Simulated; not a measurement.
# Bi2Te4Sn, a composed functional: a self-consistent calculation at fixed positions

Program: an electronic-structure code (development build), plane waves with its own PAW datasets. The cell is a known structure type with other elements put in, then strained and with its atoms displaced. It was generated, and needn't be a real material.

## Input

Lengths are in Å, energies in eV and positions fractional. Keys for the starting density, mixing and convergence are left out.

```yaml
crystal:
  lattice:
    - [4.393693, -0.006519, -0.01485]
    - [-2.202492, 3.75174, 0.079797]
    - [-2.246621, 1.522265, 14.240486]
  atoms:
    - { symbol: Bi, position: [0.399167, 0.550978, 0.286087] }
    - { symbol: Bi, position: [0.580541, 0.467535, 0.708434] }
    - { symbol: Te, position: [0.135915, 0.84498, 0.434738] }
    - { symbol: Te, position: [0.868501, 0.170982, 0.551106] }
    - { symbol: Sn, position: [0.999317, 0.983733, 0.992704] }
    - { symbol: Te, position: [0.260265, 0.701727, 0.854602] }
    - { symbol: Te, position: [0.755388, 0.305865, 0.153935] }
kpoints:
  mp_grid: { grid: [5, 5, 2], shift: [0.0, 0.5, 0.5] }
magnetization:
  spin_polarized: false
scf:
  occupations: { method: fermi_dirac }
  lower_state_search: "off"
hamiltonian:
  pseudopotentials: { kind: paw }
  xc:
    exchange: { pbe: { weight: 1.0, kappa: 1.14, mu: 0.12 } }
    correlation: lda
basis:
  ecutwfc: 420
```

## Result

- Free energy: -58433.3287 eV per cell, -8347.6184 eV per atom (its zero depends on the PAW datasets)
- Energy extrapolated to zero smearing: -58433.2921 eV per cell
- Valence electrons: 108
- k-points at the start of the run: 25
- Spin: not polarised

Electrons near each atom are the smooth valence density's integral over a sphere (radii in Å: Bi 1.40, Te 1.40, Sn 1.40). The spheres may overlap, only waves up to 11 Å⁻¹ are summed, and the values aren't ionic charges.

| Atom | Electrons |
|---|---|
| Bi 1 | 12.72 |
| Bi 2 | 12.68 |
| Te 3 | 14.10 |
| Te 4 | 14.05 |
| Sn 5 | 12.03 |
| Te 6 | 14.09 |
| Te 7 | 14.10 |

Long-wave Fourier components of the smooth valence density, as its integral over the cell times exp(-iG·r), in electrons:

| h k l | d, Å | Re | Im |
|---|---|---|---|
| 0 0 1 | 14.201 | -4.13 | -1.28 |
| 0 0 2 | 7.100 | 1.74 | 2.68 |
| 0 0 3 | 4.734 | -9.52 | 2.65 |
| 1 -1 -1 | 3.788 | -0.15 | -3.24 |
| 1 0 0 | 3.775 | 7.84 | -1.18 |
| 1 -1 0 | 3.720 | -4.95 | 0.92 |
| 0 1 0 | 3.720 | -4.63 | 1.65 |
| 1 0 -1 | 3.718 | -2.53 | 1.13 |
| 0 1 1 | 3.714 | -6.36 | 2.10 |
| 1 -1 -2 | 3.603 | -0.77 | -0.80 |
| 1 0 1 | 3.582 | 1.44 | -1.89 |
| 0 0 4 | 3.550 | 4.10 | 4.69 |
| 0 1 -1 | 3.493 | 4.25 | 2.14 |
| 0 1 2 | 3.479 | 1.29 | 2.62 |

This state isn't known to be the ground state.
